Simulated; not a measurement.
# K4HgP2, a composed functional: a self-consistent calculation at fixed positions

Program: an electronic-structure code (development build), plane waves with its own PAW datasets. The cell is strained, with displaced atoms. It was generated, and needn't be a real material.

## Input

Lengths are in Å, energies in eV and positions fractional. Keys for the starting density, mixing and convergence are left out.

```yaml
crystal:
  lattice:
    - [2.786165, 4.98649, -0.028971]
    - [-2.801093, 4.995108, -0.00172]
    - [-0.038234, -3.355294, 9.053503]
  atoms:
    - { symbol: K, position: [0.390537, 0.373236, 0.165916] }
    - { symbol: K, position: [0.610884, 0.5977, 0.835675] }
    - { symbol: Hg, position: [0.0088, 0.000484, 0.002469] }
    - { symbol: P, position: [0.085189, 0.074396, 0.257268] }
    - { symbol: P, position: [0.905155, 0.915436, 0.729036] }
    - { symbol: K, position: [0.213009, 0.20077, 0.621801] }
    - { symbol: K, position: [0.799995, 0.783257, 0.376153] }
kpoints:
  mp_grid: { grid: [4, 4, 2], shift: [0.5, 0.0, 0.5] }
magnetization:
  spin_polarized: false
scf:
  occupations: { method: fermi_dirac }
  lower_state_search: "off"
hamiltonian:
  pseudopotentials: { kind: paw }
  xc:
    exchange: { pbe: { weight: 1.0, kappa: 0.694, mu: 0.2242 } }
    correlation: { pbe: { weight: 1.0, beta: 0.0836 } }
basis:
  ecutwfc: 420
```

## Result

- Free energy: -21459.1603 eV per cell, -3065.5943 eV per atom (its zero depends on the PAW datasets)
- Energy extrapolated to zero smearing: -21459.1600 eV per cell
- Valence electrons: 66
- k-points at the start of the run: 16
- Spin: not polarised

Electrons near each atom are the smooth valence density's integral over a sphere (radii in Å: K 1.40, Hg 1.40, P 1.39). The spheres may overlap, only waves up to 11 Å⁻¹ are summed, and the values aren't ionic charges.

| Atom | Electrons |
|---|---|
| K 1 | 7.84 |
| K 2 | 7.84 |
| Hg 3 | 18.76 |
| P 4 | 4.47 |
| P 5 | 4.34 |
| K 6 | 7.84 |
| K 7 | 7.84 |

Long-wave Fourier components of the smooth valence density, as its integral over the cell times exp(-iG·r), in electrons:

| h k l | d, Å | Re | Im |
|---|---|---|---|
| 0 0 1 | 9.043 | 14.6 | -0.41 |
| 1 1 -1 | 4.914 | 15.9 | -1.56 |
| 0 1 0 | 4.809 | 15.9 | -0.61 |
| 1 0 0 | 4.783 | 15.7 | -0.82 |
| 1 1 0 | 4.674 | 10.3 | -0.65 |
| 1 0 -1 | 4.599 | 9.83 | -0.13 |
| 0 1 -1 | 4.585 | 9.67 | -0.11 |
| 0 0 2 | 4.521 | 2.89 | -1.04 |
| 1 1 -2 | 4.032 | 5.58 | -1.48 |
| 0 1 1 | 3.972 | 6.13 | -1.19 |
| 1 0 1 | 3.934 | 5.63 | -1.41 |
| 1 1 1 | 3.662 | 32.0 | -0.49 |
| 1 0 -2 | 3.644 | 31.8 | -0.63 |
| 0 1 -2 | 3.619 | 31.6 | 2.19 |

This state isn't known to be the ground state.
